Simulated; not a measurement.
# O8Os2S2, r2SCAN: a self-consistent calculation at fixed positions

Program: an electronic-structure code (development build), plane waves with its own PAW datasets. The cell is a known structure type with other elements put in, at an estimated volume, with no exact symmetry. It was generated, and needn't be a real material.

## Input

Lengths are in Å, energies in eV and positions fractional. Keys for the starting density, mixing and convergence are left out.

```yaml
crystal:
  lattice:
    - [3.93227823, 0.0, 0.0]
    - [-0.07496269, 6.04871199, 0.0]
    - [-1.92464112, -3.02888288, 5.61833676]
  atoms:
    - { symbol: O, position: [0.358, 0.786, 0.207] }
    - { symbol: Os, position: [0.3593, 0.113, 0.2257] }
    - { symbol: O, position: [0.832, 0.251, 0.494] }
    - { symbol: O, position: [0.695, 0.057, 0.1] }
    - { symbol: O, position: [0.353, 0.422, 0.22] }
    - { symbol: O, position: [0.84, 0.758, 0.508] }
    - { symbol: S, position: [0.8841, 0.373, 0.7582] }
    - { symbol: Os, position: [0.6364, 0.8902, 0.7798] }
    - { symbol: O, position: [0.098, 0.958, 0.906] }
    - { symbol: O, position: [0.644, 0.578, 0.787] }
    - { symbol: O, position: [0.626, 0.195, 0.769] }
    - { symbol: S, position: [0.6283, 0.6174, 0.2464] }
kpoints:
  mp_grid: { grid: [5, 4, 3], shift: [0.0, 0.0, 0.0] }
magnetization:
  spin_polarized: false
scf:
  occupations: { method: fermi_dirac, width: 0.0136 }
  lower_state_search: "off"
hamiltonian:
  pseudopotentials: { kind: paw }
  xc: r2scan
basis:
  ecutwfc: 500
```

## Result

- Free energy: -29141.6822 eV per cell, -2428.4735 eV per atom (its zero depends on the PAW datasets)
- Energy extrapolated to zero smearing: -29141.6809 eV per cell
- Valence electrons: 92
- k-points at the start of the run: 31
- Spin: not polarised

Electrons near each atom are the smooth valence density's integral over a sphere (radii in Å: O 0.95, Os 1.40, S 1.32). The spheres may overlap, only waves up to 11 Å⁻¹ are summed, and the values aren't ionic charges.

| Atom | Electrons |
|---|---|
| O 1 | 6.02 |
| Os 2 | 16.17 |
| O 3 | 5.98 |
| O 4 | 6.02 |
| O 5 | 6.07 |
| O 6 | 5.99 |
| S 7 | 8.19 |
| Os 8 | 16.18 |
| O 9 | 6.02 |
| O 10 | 6.01 |
| O 11 | 6.07 |
| S 12 | 8.33 |

Long-wave Fourier components of the smooth valence density, as its integral over the cell times exp(-iG·r), in electrons:

| h k l | d, Å | Re | Im |
|---|---|---|---|
| 0 0 1 | 5.618 | 7.31 | -0.09 |
| 0 1 -1 | 5.328 | 17.4 | -0.21 |
| 0 1 0 | 5.324 | 17.5 | -0.69 |
| 1 0 0 | 3.712 | -18.6 | 14.0 |
| 1 0 -1 | 3.711 | 18.5 | -14.2 |
| 1 -1 0 | 3.316 | 0.01 | 0.10 |
| 1 1 -1 | 3.278 | 0.10 | 0.02 |
| 0 1 -2 | 3.186 | 2.29 | 0.83 |
| 0 1 1 | 3.183 | 1.92 | 1.36 |
| 0 2 -1 | 3.024 | 28.3 | -1.23 |
| 1 -1 1 | 2.857 | -6.18 | -0.69 |
| 1 -1 -1 | 2.854 | 6.40 | 1.57 |
| 1 1 0 | 2.832 | -6.72 | -0.47 |
| 1 1 -2 | 2.831 | 6.55 | 1.30 |

This state isn't known to be the ground state.
